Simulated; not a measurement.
# Hg2Ti2, HSE06: a self-consistent calculation at fixed positions

Program: an electronic-structure code (development build), plane waves with its own PAW datasets. The cell is a crystal's, with a point defect. It was generated, and needn't be a real material.

## Input

Lengths are in Å, energies in eV and positions fractional. Keys for the starting density, mixing and convergence are left out.

```yaml
crystal:
  lattice:
    - [5.895946, 0.001024, -0.003252]
    - [0.000512, 2.953472, -0.000234]
    - [-0.002183, -0.000315, 3.964061]
  atoms:
    - { symbol: Hg, position: [0.005836, 0.994896, 0.993751], spin: 0.0 }
    - { symbol: Ti, position: [0.497987, 0.004706, 0.988648], spin: 1.0 }
    - { symbol: Ti, position: [0.252599, 0.50477, 0.48407], spin: 1.0 }
    - { symbol: Hg, position: [0.760371, 0.505485, 0.498941], spin: 0.0 }
kpoints:
  mp_grid: { grid: [3, 6, 5], shift: [0, 0, 0] }
magnetization:
  spin_polarized: true
scf:
  occupations: { method: fermi_dirac, width: 0.0275 }
hamiltonian:
  pseudopotentials: { kind: paw }
  xc: hse06
basis:
  ecutwfc: 420
```

## Result

- Free energy: -32631.1209 eV per cell, -8157.7802 eV per atom (its zero depends on the PAW datasets)
- Energy extrapolated to zero smearing: -32631.1203 eV per cell
- Valence electrons: 64
- k-points at the start of the run: 46
- Spin: collinear
- Total spin moment of the cell: about 0.4 μB

Electrons near each atom are the smooth valence density's integral over a sphere (radii in Å: Hg 1.40, Ti 1.40). The spheres may overlap, only waves up to 11 Å⁻¹ are summed, and the values aren't ionic charges. The spin moments are the program's own, from other spheres that don't overlap.

| Atom | Electrons | Spin moment, μB |
|---|---|---|
| Hg 1 | 18.90 | 0.00 |
| Ti 2 | 10.87 | 0.64 |
| Ti 3 | 10.88 | -0.27 |
| Hg 4 | 18.87 | 0.00 |

Long-wave Fourier components of the smooth valence density, as its integral over the cell times exp(-iG·r), in electrons:

| h k l | d, Å | Re | Im |
|---|---|---|---|
| 1 0 0 | 5.896 | 8.05 | 6.29 |
| 0 0 1 | 3.964 | 0.01 | 0.24 |
| 1 0 -1 | 3.291 | 5.60 | -6.30 |
| 1 0 1 | 3.288 | 4.27 | -6.33 |
| 0 1 0 | 2.954 | 0.01 | 0.83 |
| 2 0 0 | 2.948 | 0.09 | 1.27 |
| 1 1 0 | 2.641 | 3.87 | -4.58 |
| 1 -1 0 | 2.640 | 4.22 | -5.72 |
| 0 1 -1 | 2.369 | 31.0 | -1.80 |
| 0 1 1 | 2.368 | 31.0 | 1.07 |
| 2 0 -1 | 2.367 | 31.0 | -3.46 |
| 2 0 1 | 2.364 | 31.0 | -0.57 |
| 1 1 -1 | 2.199 | 3.74 | 3.66 |
| 1 -1 -1 | 2.198 | 3.38 | 2.79 |

This state isn't known to be the ground state.
